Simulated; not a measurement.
# Rb2Br6WTl, r2SCANh: a self-consistent calculation at fixed positions

Program: an electronic-structure code (development build), plane waves with its own PAW datasets. The cell is a crystal's, with a point defect. It was generated, and needn't be a real material.

## Input

Lengths are in Å, energies in eV and positions fractional. Keys for the starting density, mixing and convergence are left out.

```yaml
crystal:
  lattice:
    - [0.016449, 5.33733, 5.355654]
    - [5.38159, -0.016498, 5.388601]
    - [5.400771, 5.389458, -0.035679]
  atoms:
    - { symbol: Rb, position: [0.234029, 0.209219, 0.263914] }
    - { symbol: Rb, position: [0.766461, 0.739032, 0.740077] }
    - { symbol: Br, position: [0.755202, 0.252291, 0.26502] }
    - { symbol: Br, position: [0.219323, 0.750012, 0.246246] }
    - { symbol: Br, position: [0.243875, 0.790713, 0.761958] }
    - { symbol: Br, position: [0.760355, 0.246075, 0.772685] }
    - { symbol: Br, position: [0.239142, 0.239733, 0.745911] }
    - { symbol: Br, position: [0.758741, 0.770215, 0.246037] }
    - { symbol: W, position: [0.005802, 0.994468, 0.016894] }
    - { symbol: Tl, position: [0.474048, 0.488059, 0.603113] }
kpoints:
  mp_grid: { grid: [2, 2, 2], shift: [0, 0, 0] }
magnetization:
  spin_polarized: false
scf:
  occupations: { method: fermi_dirac, width: 0.1406 }
hamiltonian:
  pseudopotentials: { kind: paw }
  xc: r2scanh
basis:
  ecutwfc: 500
```

## Result

The hybrid ran on the mesh above. Its free energy and density were then corrected to a 3×3×3 mesh, by adding the change that an r2SCAN run showed between the two meshes.

- Free energy: -45172.6877 eV per cell, -4517.2688 eV per atom (its zero depends on the PAW datasets)
- Valence electrons: 87
- k-points at the start of the run: 8
- Spin: not polarised

Electrons near each atom are the smooth valence density's integral over a sphere (radii in Å: Rb 1.40, Br 1.40, W 1.40, Tl 1.40). The spheres may overlap, only waves up to 11 Å⁻¹ are summed, and the values aren't ionic charges.

| Atom | Electrons |
|---|---|
| Rb 1 | 7.44 |
| Rb 2 | 7.43 |
| Br 3 | 6.12 |
| Br 4 | 6.24 |
| Br 5 | 6.31 |
| Br 6 | 6.28 |
| Br 7 | 6.21 |
| Br 8 | 6.17 |
| W 9 | 12.39 |
| Tl 10 | 11.47 |

Long-wave Fourier components of the smooth valence density, as its integral over the cell times exp(-iG·r), in electrons:

| h k l | d, Å | Re | Im |
|---|---|---|---|
| 0 0 1 | 6.255 | 2.69 | 5.17 |
| 0 1 0 | 6.226 | 4.79 | -0.43 |
| 1 1 1 | 6.200 | 4.87 | 2.60 |
| 1 0 0 | 6.175 | 4.98 | -2.00 |
| 1 1 0 | 5.390 | 18.9 | -0.06 |
| 0 1 1 | 5.383 | 17.5 | -6.63 |
| 1 0 1 | 5.371 | 17.8 | -6.76 |
| 0 1 -1 | 3.829 | 17.7 | 8.29 |
| 1 1 2 | 3.815 | 16.1 | -4.95 |
| 1 0 -1 | 3.809 | 17.1 | 7.36 |
| 1 2 1 | 3.808 | 19.6 | 2.99 |
| 1 -1 0 | 3.790 | 20.0 | -2.86 |
| 2 1 1 | 3.780 | 19.7 | -4.25 |
| 1 1 -1 | 3.263 | 3.69 | -4.56 |

This state isn't known to be the ground state.
